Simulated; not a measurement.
# Sc2Cd6, HSE06: a self-consistent calculation at fixed positions

Program: an electronic-structure code (development build), plane waves with its own PAW datasets. The cell is strained, with displaced atoms. It was generated, and needn't be a real material.

## Input

Lengths are in Å, energies in eV and positions fractional. Keys for the starting density, mixing and convergence are left out.

```yaml
crystal:
  lattice:
    - [3.081519, 5.288481, -0.028256]
    - [-3.066229, 5.279653, -0.024422]
    - [-0.00294, -0.023317, 4.770058]
  atoms:
    - { symbol: Sc, position: [0.305302, 0.335381, 0.23613] }
    - { symbol: Sc, position: [0.681846, 0.686604, 0.711406] }
    - { symbol: Cd, position: [0.833722, 0.775615, 0.229774] }
    - { symbol: Cd, position: [0.126419, 0.653793, 0.778029] }
    - { symbol: Cd, position: [0.313257, 0.794227, 0.2269] }
    - { symbol: Cd, position: [0.163288, 0.175548, 0.814718] }
    - { symbol: Cd, position: [0.863092, 0.311922, 0.208024] }
    - { symbol: Cd, position: [0.638961, 0.197254, 0.812265] }
kpoints:
  mp_grid: { grid: [2, 2, 2], shift: [0, 0, 0] }
magnetization:
  spin_polarized: false
scf:
  occupations: { method: fermi_dirac }
hamiltonian:
  pseudopotentials: { kind: paw }
  xc: hse06
basis:
  ecutwfc: 420
```

## Result

The hybrid ran on the mesh above. Its free energy and density were then corrected to a 4×4×4 mesh, by adding the change that a PBE run showed between the two meshes.

- Free energy: -53819.2189 eV per cell, -6727.4024 eV per atom (its zero depends on the PAW datasets)
- Valence electrons: 142
- k-points at the start of the run: 8
- Spin: not polarised

Electrons near each atom are the smooth valence density's integral over a sphere (radii in Å: Sc 1.40, Cd 1.40). The spheres may overlap, only waves up to 11 Å⁻¹ are summed, and the values aren't ionic charges.

| Atom | Electrons |
|---|---|
| Sc 1 | 9.67 |
| Sc 2 | 9.57 |
| Cd 3 | 19.07 |
| Cd 4 | 19.05 |
| Cd 5 | 18.90 |
| Cd 6 | 19.07 |
| Cd 7 | 19.06 |
| Cd 8 | 18.93 |

Long-wave Fourier components of the smooth valence density, as its integral over the cell times exp(-iG·r), in electrons:

| h k l | d, Å | Re | Im |
|---|---|---|---|
| 1 0 0 | 5.321 | 16.7 | -2.05 |
| 0 1 0 | 5.307 | -3.46 | 0.68 |
| 1 1 0 | 5.284 | -0.66 | 2.24 |
| 0 0 1 | 4.770 | 23.7 | -2.28 |
| 1 0 -1 | 3.562 | -4.34 | 0.86 |
| 1 1 -1 | 3.558 | 19.7 | 4.78 |
| 0 1 -1 | 3.555 | -13.3 | -12.7 |
| 1 0 1 | 3.541 | 13.0 | -5.16 |
| 0 1 1 | 3.541 | 18.9 | -7.97 |
| 1 1 1 | 3.523 | -13.6 | -3.57 |
| 1 -1 0 | 3.074 | -13.8 | -3.70 |
| 2 1 0 | 3.060 | -15.4 | -8.81 |
| 1 2 0 | 3.053 | -13.3 | -10.6 |
| 2 0 0 | 2.660 | -32.5 | -4.31 |

This state isn't known to be the ground state.
